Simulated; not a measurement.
# Pb2Pd2O4, HSE06: a self-consistent calculation at fixed positions

Program: an electronic-structure code (development build), plane waves with its own PAW datasets. The cell is strained, with displaced atoms. It was generated, and needn't be a real material.

## Input

Lengths are in Å, energies in eV and positions fractional. Keys for the starting density, mixing and convergence are left out.

```yaml
crystal:
  lattice:
    - [-0.009242, 0.044949, 4.624654]
    - [4.775763, -2.667989, 2.276598]
    - [4.79294, 2.681729, -2.295361]
  atoms:
    - { symbol: Pb, position: [0.010016, 0.755714, 0.225245] }
    - { symbol: Pb, position: [0.918311, 0.302799, 0.708638] }
    - { symbol: Pd, position: [0.508149, 0.975095, 0.521948] }
    - { symbol: Pd, position: [0.548413, 0.474143, 0.043606] }
    - { symbol: O, position: [0.955762, 0.394571, 0.331724] }
    - { symbol: O, position: [0.547323, 0.15013, 0.111741] }
    - { symbol: O, position: [0.99681, 0.6137, 0.633892] }
    - { symbol: O, position: [0.480466, 0.837213, 0.879496] }
kpoints:
  mp_grid: { grid: [3, 2, 2], shift: [0, 0, 0] }
magnetization:
  spin_polarized: false
scf:
  occupations: { method: fermi_dirac }
hamiltonian:
  pseudopotentials: { kind: paw }
  xc: hse06
basis:
  ecutwfc: 420
```

## Result

The hybrid ran on the mesh above. Its free energy and density were then corrected to a 5×4×4 mesh, by adding the change that a PBE run showed between the two meshes.

- Free energy: -40032.3904 eV per cell, -5004.0488 eV per atom (its zero depends on the PAW datasets)
- Valence electrons: 88
- k-points at the start of the run: 8
- Spin: not polarised

Electrons near each atom are the smooth valence density's integral over a sphere (radii in Å: Pb 1.40, Pd 1.40, O 0.95). The spheres may overlap, only waves up to 11 Å⁻¹ are summed, and the values aren't ionic charges.

| Atom | Electrons |
|---|---|
| Pb 1 | 12.11 |
| Pb 2 | 12.18 |
| Pd 3 | 17.09 |
| Pd 4 | 18.30 |
| O 5 | 5.85 |
| O 6 | 5.74 |
| O 7 | 5.74 |
| O 8 | 5.70 |

Long-wave Fourier components of the smooth valence density, as the integral over the cell of the density times exp(-iG·r), in electrons:

| h k l | d, Å | Re | Im |
|---|---|---|---|
| 0 1 1 | 4.784 | -11.0 | 1.69 |
| 0 0 1 | 4.705 | 0.31 | -2.63 |
| 0 1 0 | 4.693 | -5.24 | 0.95 |
| 1 0 -1 | 4.170 | -11.3 | 2.43 |
| 1 1 0 | 4.157 | -8.03 | -3.98 |
| 1 0 0 | 3.545 | -9.07 | 10.5 |
| 1 1 -1 | 3.477 | 9.30 | 8.35 |
| 1 -1 -1 | 2.850 | 34.7 | -0.18 |
| 1 1 1 | 2.847 | 36.0 | -1.89 |
| 1 0 -2 | 2.819 | -39.3 | -1.99 |
| 1 2 0 | 2.806 | -29.9 | -1.11 |
| 0 1 2 | 2.749 | 1.95 | 3.63 |
| 0 2 1 | 2.742 | -4.89 | -1.32 |
| 0 1 -1 | 2.697 | -15.9 | -3.69 |

This state isn't known to be the ground state.
